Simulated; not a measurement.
# Te2Na6, r2SCAN: a self-consistent calculation at fixed positions

Program: an electronic-structure code (development build), plane waves with its own PAW datasets. The cell is a known structure type with other elements put in, at an estimated volume. It was generated, and needn't be a real material.

## Input

Lengths are in Å, energies in eV and positions fractional. Keys for the starting density, mixing and convergence are left out.

```yaml
crystal:
  lattice:
    - [5.366343, 0.0, 0.0]
    - [-2.683171, 4.647393, 0.0]
    - [0.0, 0.0, 9.479461]
  atoms:
    - { symbol: Te, position: [0.3333, 0.6667, 0.25] }
    - { symbol: Te, position: [0.6666, 0.3333, 0.75] }
    - { symbol: Na, position: [0.0, 0.0, 0.25] }
    - { symbol: Na, position: [0.0, 0.0, 0.75] }
    - { symbol: Na, position: [0.3333, 0.6667, 0.583] }
    - { symbol: Na, position: [0.6666, 0.3333, 0.083] }
    - { symbol: Na, position: [0.3333, 0.6667, 0.917] }
    - { symbol: Na, position: [0.6667, 0.3334, 0.417] }
kpoints:
  mp_grid: { grid: [4, 4, 2], shift: [0.0, 0.0, 0.5] }
magnetization:
  spin_polarized: false
scf:
  occupations: { method: fermi_dirac }
  lower_state_search: "off"
hamiltonian:
  pseudopotentials: { kind: paw }
  xc: r2scan
basis:
  ecutwfc: 500
```

## Result

- Free energy: -22926.3792 eV per cell, -2865.7974 eV per atom (its zero depends on the PAW datasets)
- Energy extrapolated to zero smearing: -22926.3241 eV per cell
- Valence electrons: 86
- k-points at the start of the run: 16
- Spin: not polarised

Electrons near each atom are the smooth valence density's integral over a sphere (radii in Å: Te 1.40, Na 1.40). The spheres may overlap, only waves up to 11 Å⁻¹ are summed, and the values aren't ionic charges.

| Atom | Electrons |
|---|---|
| Te 1 | 14.15 |
| Te 2 | 14.15 |
| Na 3 | 8.27 |
| Na 4 | 8.27 |
| Na 5 | 8.22 |
| Na 6 | 8.22 |
| Na 7 | 8.22 |
| Na 8 | 8.22 |

Long-wave Fourier components of the smooth valence density, as its integral over the cell times exp(-iG·r), in electrons:

| h k l | d, Å | Re | Im |
|---|---|---|---|
| 0 0 2 | 4.740 | -25.2 | 0.00 |
| 0 1 0 | 4.647 | -12.5 | 0.00 |
| 1 0 0 | 4.647 | -12.5 | -0.01 |
| 1 -1 0 | 4.647 | -12.5 | -0.01 |
| 0 1 1 | 4.173 | 7.99 | 0.00 |
| 0 1 -1 | 4.173 | -7.98 | 0.00 |
| 1 0 1 | 4.173 | -7.99 | -0.01 |
| 1 0 -1 | 4.173 | 7.98 | 0.00 |
| 1 -1 1 | 4.173 | 7.98 | 0.00 |
| 1 -1 -1 | 4.173 | -7.98 | 0.00 |
| 0 1 2 | 3.318 | -10.4 | 0.00 |
| 0 1 -2 | 3.318 | -10.4 | 0.00 |
| 1 0 2 | 3.318 | -10.4 | 0.01 |
| 1 0 -2 | 3.318 | -10.4 | 0.00 |

This state isn't known to be the ground state.
